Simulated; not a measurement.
# Ba2Br2F2, PBE: a self-consistent calculation at fixed positions

Program: an electronic-structure code (development build), plane waves with its own PAW datasets. The cell is disordered. It was generated, and needn't be a real material.

## Input

Lengths are in Å, energies in eV and positions fractional. Keys for the starting density, mixing and convergence are left out.

```yaml
crystal:
  lattice:
    - [4.851557, 1.071913, -0.811763]
    - [0.463072, 5.929017, -1.40492]
    - [0.847699, -0.568538, 6.020503]
  atoms:
    - { symbol: Ba, position: [0.3942, 0.343622, 0.925726] }
    - { symbol: Ba, position: [0.365322, 0.740625, 0.53798] }
    - { symbol: Br, position: [0.018583, 0.023939, 0.050856] }
    - { symbol: Br, position: [0.60198, 0.837233, 0.081105] }
    - { symbol: F, position: [0.903691, 0.46229, 0.256664] }
    - { symbol: F, position: [0.912843, 0.654208, 0.754166] }
kpoints:
  mp_grid: { grid: [4, 3, 3], shift: [0.5, 0.5, 0.5] }
magnetization:
  spin_polarized: false
scf:
  occupations: { method: fermi_dirac }
  lower_state_search: "off"
hamiltonian:
  pseudopotentials: { kind: paw }
  xc: pbe
basis:
  ecutwfc: 420
```

## Result

- Free energy: -19086.4935 eV per cell, -3181.0823 eV per atom (its zero depends on the PAW datasets)
- Energy extrapolated to zero smearing: -19086.4583 eV per cell
- Valence electrons: 48
- k-points at the start of the run: 18
- Spin: not polarised

Electrons near each atom are the smooth valence density's integral over a sphere (radii in Å: Ba 1.40, Br 1.40, F 0.96). The spheres may overlap, only waves up to 11 Å⁻¹ are summed, and the values aren't ionic charges.

| Atom | Electrons |
|---|---|
| Ba 1 | 7.32 |
| Ba 2 | 7.30 |
| Br 3 | 6.17 |
| Br 4 | 6.17 |
| F 5 | 6.64 |
| F 6 | 6.66 |

Long-wave Fourier components of the smooth valence density, as its integral over the cell times exp(-iG·r), in electrons:

| h k l | d, Å | Re | Im |
|---|---|---|---|
| 0 0 1 | 5.803 | 9.78 | 0.18 |
| 0 1 0 | 5.514 | -6.16 | 9.00 |
| 0 1 -1 | 4.805 | 8.87 | -5.49 |
| 1 0 0 | 4.767 | 3.21 | 1.20 |
| 1 1 0 | 4.358 | -6.03 | -3.24 |
| 1 1 -1 | 3.856 | 6.32 | 5.26 |
| 1 0 1 | 3.792 | 4.13 | 0.50 |
| 1 0 -1 | 3.584 | -2.94 | 3.92 |
| 0 1 1 | 3.495 | -0.86 | -6.00 |
| 1 1 1 | 3.203 | -11.4 | 3.83 |
| 1 -1 0 | 3.145 | -1.52 | -3.05 |
| 1 -1 1 | 3.052 | 13.7 | 3.97 |
| 0 1 -2 | 2.973 | 4.50 | 3.72 |
| 0 0 2 | 2.901 | -2.53 | -1.81 |

This state isn't known to be the ground state.
